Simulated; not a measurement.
# Mg4Na4As4, a composed functional: a self-consistent calculation at fixed positions

Program: an electronic-structure code (development build), plane waves with its own PAW datasets. The cell is a slab in vacuum. It was generated, and needn't be a real material.

## Input

Lengths are in Å, energies in eV and positions fractional. Keys for the starting density, mixing and convergence are left out.

```yaml
crystal:
  lattice:
    - [6.386407, 0.0, 0.0]
    - [-0.027161, -7.238518, 0.0]
    - [0.0, 0.0, 16.710814]
  atoms:
    - { symbol: Mg, position: [0.112061, 0.005961, 0.04912] }
    - { symbol: Mg, position: [0.624989, 0.011358, 0.231693] }
    - { symbol: Mg, position: [0.645137, 0.973374, 0.051032] }
    - { symbol: Mg, position: [0.146111, 0.005502, 0.236235] }
    - { symbol: Na, position: [0.868878, 0.67249, 0.140452] }
    - { symbol: Na, position: [0.380255, 0.66316, 0.336489] }
    - { symbol: Na, position: [0.370035, 0.337691, 0.140482] }
    - { symbol: Na, position: [0.843249, 0.330471, 0.324047] }
    - { symbol: As, position: [0.878251, 0.228384, 0.140805] }
    - { symbol: As, position: [0.375399, 0.214562, 0.328505] }
    - { symbol: As, position: [0.365936, 0.762979, 0.142552] }
    - { symbol: As, position: [0.857064, 0.778968, 0.330427] }
kpoints:
  mp_grid: { grid: [3, 3, 1], shift: [0.0, 0.0, 0.0] }
magnetization:
  spin_polarized: false
scf:
  occupations: { method: fermi_dirac }
  lower_state_search: "off"
hamiltonian:
  pseudopotentials: { kind: paw }
  xc: { exchange: pbe, correlation: lda }
basis:
  ecutwfc: 420
```

## Result

- Free energy: -33312.7088 eV per cell, -2776.0591 eV per atom (its zero depends on the PAW datasets)
- Energy extrapolated to zero smearing: -33312.5659 eV per cell
- Valence electrons: 136
- k-points at the start of the run: 5
- Spin: not polarised

Electrons near each atom are the smooth valence density's integral over a sphere (radii in Å: Mg 1.40, Na 1.40, As 1.40). The spheres may overlap, only waves up to 11 Å⁻¹ are summed, and the values aren't ionic charges.

| Atom | Electrons |
|---|---|
| Mg 1 | 8.84 |
| Mg 2 | 8.97 |
| Mg 3 | 8.83 |
| Mg 4 | 8.95 |
| Na 5 | 8.23 |
| Na 6 | 8.16 |
| Na 7 | 8.22 |
| Na 8 | 8.19 |
| As 9 | 14.06 |
| As 10 | 13.93 |
| As 11 | 14.01 |
| As 12 | 13.84 |

Long-wave Fourier components of the smooth valence density, as its integral over the cell times exp(-iG·r), in electrons:

| h k l | d, Å | Re | Im |
|---|---|---|---|
| 0 0 1 | 16.711 | 27.7 | -104 |
| 0 0 2 | 8.355 | -36.9 | -21.0 |
| 0 1 0 | 7.239 | 28.6 | 0.55 |
| 0 1 1 | 6.642 | 16.1 | -16.7 |
| 0 1 -1 | 6.642 | 17.4 | 17.8 |
| 1 0 0 | 6.386 | -1.39 | 2.17 |
| 1 0 1 | 5.966 | 4.34 | 2.40 |
| 1 0 -1 | 5.966 | 1.89 | -1.94 |
| 0 0 3 | 5.570 | 9.51 | -14.2 |
| 0 1 2 | 5.471 | -0.76 | -8.25 |
| 0 1 -2 | 5.471 | -0.86 | 13.7 |
| 1 0 2 | 5.074 | 1.87 | -2.93 |
| 1 0 -2 | 5.074 | 3.90 | 3.64 |
| 1 -1 0 | 4.798 | 2.87 | 1.68 |

This state isn't known to be the ground state.
